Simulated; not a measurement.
# S8Ba4Cd4, r2SCAN: a self-consistent calculation at fixed positions

Program: an electronic-structure code (development build), plane waves with its own PAW datasets. The cell matches entry 1540139 of the Crystallography Open Database, at 1.034 times its volume per atom.

## Input

Lengths are in Å, energies in eV and positions fractional. Keys for the starting density, mixing and convergence are left out.

```yaml
crystal:
  lattice:
    - [7.3589653, 0.0, 0.0]
    - [0.0, 4.21329858, 0.0]
    - [0.0, 0.0, 14.0735497]
  atoms:
    - { symbol: S, position: [0.3988, 0.25, 0.2576] }
    - { symbol: S, position: [0.1012, 0.75, 0.7576] }
    - { symbol: S, position: [0.8988, 0.25, 0.2424] }
    - { symbol: S, position: [0.6012, 0.75, 0.7424] }
    - { symbol: Ba, position: [0.1343, 0.75, 0.3576] }
    - { symbol: Ba, position: [0.3657, 0.25, 0.8576] }
    - { symbol: Ba, position: [0.6343, 0.75, 0.1424] }
    - { symbol: Ba, position: [0.8657, 0.25, 0.6424] }
    - { symbol: S, position: [0.2387, 0.75, 0.025] }
    - { symbol: S, position: [0.2613, 0.25, 0.525] }
    - { symbol: S, position: [0.7387, 0.75, 0.475] }
    - { symbol: S, position: [0.7613, 0.25, 0.975] }
    - { symbol: Cd, position: [0.1226, 0.25, 0.1089] }
    - { symbol: Cd, position: [0.3774, 0.75, 0.6089] }
    - { symbol: Cd, position: [0.6226, 0.25, 0.3911] }
    - { symbol: Cd, position: [0.8774, 0.75, 0.8911] }
kpoints:
  mp_grid: { grid: [3, 4, 2], shift: [0.5, 0.0, 0.5] }
magnetization:
  spin_polarized: false
scf:
  occupations: { method: fermi_dirac, width: 0.0382 }
  lower_state_search: "off"
hamiltonian:
  pseudopotentials: { kind: paw }
  xc: r2scan
basis:
  ecutwfc: 500
```

## Result

- Free energy: -64202.9748 eV per cell, -4012.6859 eV per atom (its zero depends on the PAW datasets)
- Energy extrapolated to zero smearing: -64202.9748 eV per cell
- Valence electrons: 168
- k-points at the start of the run: 6
- Spin: not polarised

Electrons near each atom are the smooth valence density's integral over a sphere (radii in Å: S 1.32, Ba 1.40, Cd 1.40). The spheres may overlap, only waves up to 11 Å⁻¹ are summed, and the values aren't ionic charges.

| Atom | Electrons |
|---|---|
| S 1 | 5.38 |
| S 2 | 5.38 |
| S 3 | 5.38 |
| S 4 | 5.38 |
| Ba 5 | 7.34 |
| Ba 6 | 7.34 |
| Ba 7 | 7.34 |
| Ba 8 | 7.34 |
| S 9 | 5.33 |
| S 10 | 5.33 |
| S 11 | 5.33 |
| S 12 | 5.33 |
| Cd 13 | 18.67 |
| Cd 14 | 18.67 |
| Cd 15 | 18.67 |
| Cd 16 | 18.67 |

Long-wave Fourier components of the smooth valence density, as its integral over the cell times exp(-iG·r), in electrons:

| h k l | d, Å | Re | Im |
|---|---|---|---|
| 0 0 2 | 7.037 | 6.75 | 0.00 |
| 1 0 1 | 6.521 | 29.8 | 0.00 |
| 1 0 -1 | 6.521 | 29.8 | 0.00 |
| 1 0 2 | 5.086 | -32.2 | 0.00 |
| 1 0 -2 | 5.086 | 32.2 | 0.00 |
| 0 1 1 | 4.036 | -36.9 | 0.00 |
| 0 1 -1 | 4.036 | 36.9 | 0.00 |
| 1 0 3 | 3.956 | -9.29 | 0.00 |
| 1 0 -3 | 3.956 | -9.29 | 0.00 |
| 2 0 0 | 3.679 | -10.2 | 0.00 |
| 2 0 1 | 3.560 | -38.3 | 0.00 |
| 2 0 -1 | 3.560 | 38.3 | 0.00 |
| 1 1 1 | 3.539 | -26.2 | 0.00 |
| 1 1 -1 | 3.539 | -26.2 | 0.00 |

This state isn't known to be the ground state.
